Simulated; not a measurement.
# OsPt3Al2, HSE06: a self-consistent calculation at fixed positions

Program: an electronic-structure code (development build), plane waves with its own PAW datasets. The cell is a known structure type with other elements put in, then strained and with its atoms displaced. It was generated, and needn't be a real material.

## Input

Lengths are in Å, energies in eV and positions fractional. Keys for the starting density, mixing and convergence are left out.

```yaml
crystal:
  lattice:
    - [5.256017, -0.0194, 0.036289]
    - [-2.644809, 4.612999, 0.028551]
    - [0.024953, 0.037076, 3.554352]
  atoms:
    - { symbol: Os, position: [0.012032, 0.999243, 0.992336] }
    - { symbol: Pt, position: [0.502766, 0.994573, 0.490885] }
    - { symbol: Pt, position: [0.505991, 0.496949, 0.501987] }
    - { symbol: Pt, position: [0.993576, 0.506118, 0.497504] }
    - { symbol: Al, position: [0.664371, 0.322882, 0.011102] }
    - { symbol: Al, position: [0.333835, 0.675755, 0.998262] }
kpoints:
  mp_grid: { grid: [3, 3, 3], shift: [0, 0, 0] }
magnetization:
  spin_polarized: false
scf:
  occupations: { method: fermi_dirac }
hamiltonian:
  pseudopotentials: { kind: paw }
  xc: hse06
basis:
  ecutwfc: 420
```

## Result

The hybrid ran on the mesh above. Its free energy and density were then corrected to a 4×4×5 mesh, by adding the change that a PBE run showed between the two meshes.

- Free energy: -50035.4737 eV per cell, -8339.2456 eV per atom (its zero depends on the PAW datasets)
- Valence electrons: 76
- k-points at the start of the run: 14
- Spin: not polarised

Electrons near each atom are the smooth valence density's integral over a sphere (radii in Å: Os 1.40, Pt 1.40, Al 1.40). The spheres may overlap, only waves up to 11 Å⁻¹ are summed, and the values aren't ionic charges.

| Atom | Electrons |
|---|---|
| Os 1 | 14.33 |
| Pt 2 | 17.63 |
| Pt 3 | 17.57 |
| Pt 4 | 17.62 |
| Al 5 | 3.54 |
| Al 6 | 3.41 |

Long-wave Fourier components of the smooth valence density, as its integral over the cell times exp(-iG·r), in electrons:

| h k l | d, Å | Re | Im |
|---|---|---|---|
| 0 1 0 | 4.603 | -3.29 | 0.81 |
| 1 -1 0 | 4.579 | -3.57 | -2.21 |
| 1 0 0 | 4.549 | -3.48 | 0.42 |
| 0 0 1 | 3.554 | -25.0 | -0.33 |
| 0 1 1 | 2.841 | 18.4 | -0.64 |
| 1 0 1 | 2.831 | 18.4 | -0.90 |
| 1 -1 1 | 2.810 | 18.1 | 1.48 |
| 1 -1 -1 | 2.805 | 18.0 | -1.14 |
| 0 1 -1 | 2.785 | 18.1 | -0.35 |
| 1 0 -1 | 2.771 | 17.8 | -2.31 |
| 1 -2 0 | 2.659 | -1.24 | 2.01 |
| 1 1 0 | 2.641 | -1.25 | -0.92 |
| 2 -1 0 | 2.628 | -1.24 | -2.08 |
| 0 2 0 | 2.301 | 30.3 | 0.34 |

This state isn't known to be the ground state.
